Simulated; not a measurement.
# As8Mn8, PBEsol: a self-consistent calculation at fixed positions

Program: an electronic-structure code (development build), plane waves with its own PAW datasets. The cell matches entry 1532165 of the Crystallography Open Database, at 0.972 times its volume per atom.

## Input

Lengths are in Å, energies in eV and positions fractional. Keys for the starting density, mixing and convergence are left out.

```yaml
crystal:
  lattice:
    - [11.33932316, 0.0, 0.0]
    - [0.0, 3.63794699, 0.0]
    - [0.0, 0.0, 6.30743907]
  atoms:
    - { symbol: As, position: [0.13725, 0.25, 0.9184] }
    - { symbol: As, position: [0.63725, 0.25, 0.9184] }
    - { symbol: As, position: [0.11275, 0.75, 0.4184] }
    - { symbol: As, position: [0.61275, 0.75, 0.4184] }
    - { symbol: As, position: [0.38725, 0.25, 0.5816] }
    - { symbol: As, position: [0.88725, 0.25, 0.5816] }
    - { symbol: As, position: [0.36275, 0.75, 0.0816] }
    - { symbol: As, position: [0.86275, 0.75, 0.0816] }
    - { symbol: Mn, position: [0.49765, 0.25, 0.2229] }
    - { symbol: Mn, position: [0.99765, 0.25, 0.2229] }
    - { symbol: Mn, position: [0.25235, 0.75, 0.7229] }
    - { symbol: Mn, position: [0.75235, 0.75, 0.7229] }
    - { symbol: Mn, position: [0.24765, 0.25, 0.2771] }
    - { symbol: Mn, position: [0.74765, 0.25, 0.2771] }
    - { symbol: Mn, position: [0.00235, 0.75, 0.7771] }
    - { symbol: Mn, position: [0.50235, 0.75, 0.7771] }
kpoints:
  mp_grid: { grid: [2, 5, 3], shift: [0.5, 0.5, 0.5] }
magnetization:
  spin_polarized: true
scf:
  occupations: { method: fermi_dirac }
hamiltonian:
  pseudopotentials: { kind: paw }
  xc: pbesol
basis:
  ecutwfc: 420
```

## Result

- Free energy: -69457.2298 eV per cell, -4341.0769 eV per atom (its zero depends on the PAW datasets)
- Energy extrapolated to zero smearing: -69457.0157 eV per cell
- Valence electrons: 240
- k-points at the start of the run: 6
- Spin: collinear

Electrons near each atom are the smooth valence density's integral over a sphere (radii in Å: As 1.40, Mn 1.40). The spheres may overlap, only waves up to 11 Å⁻¹ are summed, and the values aren't ionic charges. The spin moments are the program's own, from other spheres that don't overlap.

| Atom | Electrons | Spin moment, μB |
|---|---|---|
| As 1 | 14.23 | -0.11 |
| As 2 | 14.23 | -0.11 |
| As 3 | 14.23 | -0.11 |
| As 4 | 14.23 | -0.11 |
| As 5 | 14.23 | -0.11 |
| As 6 | 14.23 | -0.11 |
| As 7 | 14.23 | -0.11 |
| As 8 | 14.23 | -0.11 |
| Mn 9 | 14.52 | 2.85 |
| Mn 10 | 14.52 | 2.85 |
| Mn 11 | 14.52 | 2.85 |
| Mn 12 | 14.52 | 2.85 |
| Mn 13 | 14.52 | 2.85 |
| Mn 14 | 14.52 | 2.85 |
| Mn 15 | 14.52 | 2.85 |
| Mn 16 | 14.52 | 2.85 |

Long-wave Fourier components of the smooth valence density, as its integral over the cell times exp(-iG·r), in electrons:

| h k l | d, Å | Re | Im |
|---|---|---|---|
| 2 0 1 | 4.217 | 3.77 | 0.00 |
| 2 0 -1 | 4.217 | 3.77 | 0.00 |
| 0 0 2 | 3.154 | -37.6 | 0.00 |
| 0 1 1 | 3.151 | -43.7 | 0.00 |
| 0 1 -1 | 3.151 | 43.7 | 0.00 |
| 4 0 0 | 2.835 | 5.98 | 0.00 |
| 2 0 2 | 2.756 | 64.7 | 0.00 |
| 2 0 -2 | 2.756 | -64.7 | 0.00 |
| 2 1 1 | 2.755 | -64.7 | 0.00 |
| 2 1 -1 | 2.755 | -64.7 | 0.00 |
| 2 -1 1 | 2.755 | 64.7 | 0.00 |
| 2 -1 -1 | 2.755 | 64.7 | 0.00 |
| 4 0 1 | 2.586 | -6.39 | 0.00 |
| 4 0 -1 | 2.586 | 6.39 | 0.00 |

This state isn't known to be the ground state.
